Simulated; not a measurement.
# Ca2Al2F10, a composed functional: a self-consistent calculation at fixed positions

Program: an electronic-structure code (development build), plane waves with its own PAW datasets. The cell is strained, with displaced atoms. It was generated, and needn't be a real material.

## Input

Lengths are in Å, energies in eV and positions fractional. Keys for the starting density, mixing and convergence are left out.

```yaml
crystal:
  lattice:
    - [4.423392, 3.268588, -0.085078]
    - [4.338593, -3.151639, -0.083496]
    - [3.257152, 0.043423, -6.863106]
  atoms:
    - { symbol: Ca, position: [0.581965, 0.474271, 0.734287] }
    - { symbol: Ca, position: [0.515943, 0.543234, 0.233881] }
    - { symbol: Al, position: [0.011914, 0.010017, 0.974758] }
    - { symbol: Al, position: [0.011415, 0.969482, 0.500556] }
    - { symbol: F, position: [0.977363, 0.056749, 0.765782] }
    - { symbol: F, position: [0.08261, 0.918835, 0.238243] }
    - { symbol: F, position: [0.725328, 0.281457, 0.052876] }
    - { symbol: F, position: [0.740324, 0.253104, 0.490911] }
    - { symbol: F, position: [0.244849, 0.735915, 0.954107] }
    - { symbol: F, position: [0.297134, 0.743432, 0.530209] }
    - { symbol: F, position: [0.78032, 0.789997, 0.09963] }
    - { symbol: F, position: [0.23125, 0.27275, 0.372974] }
    - { symbol: F, position: [0.264266, 0.151102, 0.885959] }
    - { symbol: F, position: [0.795061, 0.758219, 0.644205] }
kpoints:
  mp_grid: { grid: [4, 4, 3], shift: [0.5, 0.5, 0.0] }
magnetization:
  spin_polarized: false
scf:
  occupations: { method: fermi_dirac }
  lower_state_search: "off"
hamiltonian:
  pseudopotentials: { kind: paw }
  xc: { exchange: r2scan, correlation: pbe }
basis:
  ecutwfc: 500
```

## Result

- Free energy: -12845.8590 eV per cell, -917.5614 eV per atom (its zero depends on the PAW datasets)
- Energy extrapolated to zero smearing: -12845.8590 eV per cell
- Valence electrons: 96
- k-points at the start of the run: 24
- Spin: not polarised

Electrons near each atom are the smooth valence density's integral over a sphere (radii in Å: Ca 1.40, Al 1.40, F 0.96). The spheres may overlap, only waves up to 11 Å⁻¹ are summed, and the values aren't ionic charges.

| Atom | Electrons |
|---|---|
| Ca 1 | 8.52 |
| Ca 2 | 8.66 |
| Al 3 | 6.73 |
| Al 4 | 4.18 |
| F 5 | 6.90 |
| F 6 | 6.79 |
| F 7 | 6.82 |
| F 8 | 6.83 |
| F 9 | 6.88 |
| F 10 | 6.84 |
| F 11 | 6.87 |
| F 12 | 6.77 |
| F 13 | 6.89 |
| F 14 | 6.88 |

Long-wave Fourier components of the smooth valence density, as its integral over the cell times exp(-iG·r), in electrons:

| h k l | d, Å | Re | Im |
|---|---|---|---|
| 0 0 1 | 6.799 | 2.50 | 1.76 |
| 1 0 0 | 5.026 | 0.86 | 1.64 |
| 0 1 0 | 4.910 | 2.31 | 2.97 |
| 1 0 1 | 4.740 | -1.62 | 1.71 |
| 0 1 1 | 4.644 | 4.77 | 5.17 |
| 1 1 1 | 4.335 | 3.60 | -0.06 |
| 1 1 0 | 3.921 | 27.7 | -5.22 |
| 1 0 -1 | 3.582 | 3.93 | -1.50 |
| 0 1 -1 | 3.539 | 3.70 | -0.93 |
| 1 1 2 | 3.437 | 3.57 | 0.61 |
| 0 0 2 | 3.400 | -0.53 | -3.40 |
| 1 0 2 | 3.285 | 25.4 | 0.15 |
| 0 1 2 | 3.252 | 19.8 | 2.72 |
| 1 -1 0 | 3.209 | 18.3 | -8.48 |

This state isn't known to be the ground state.
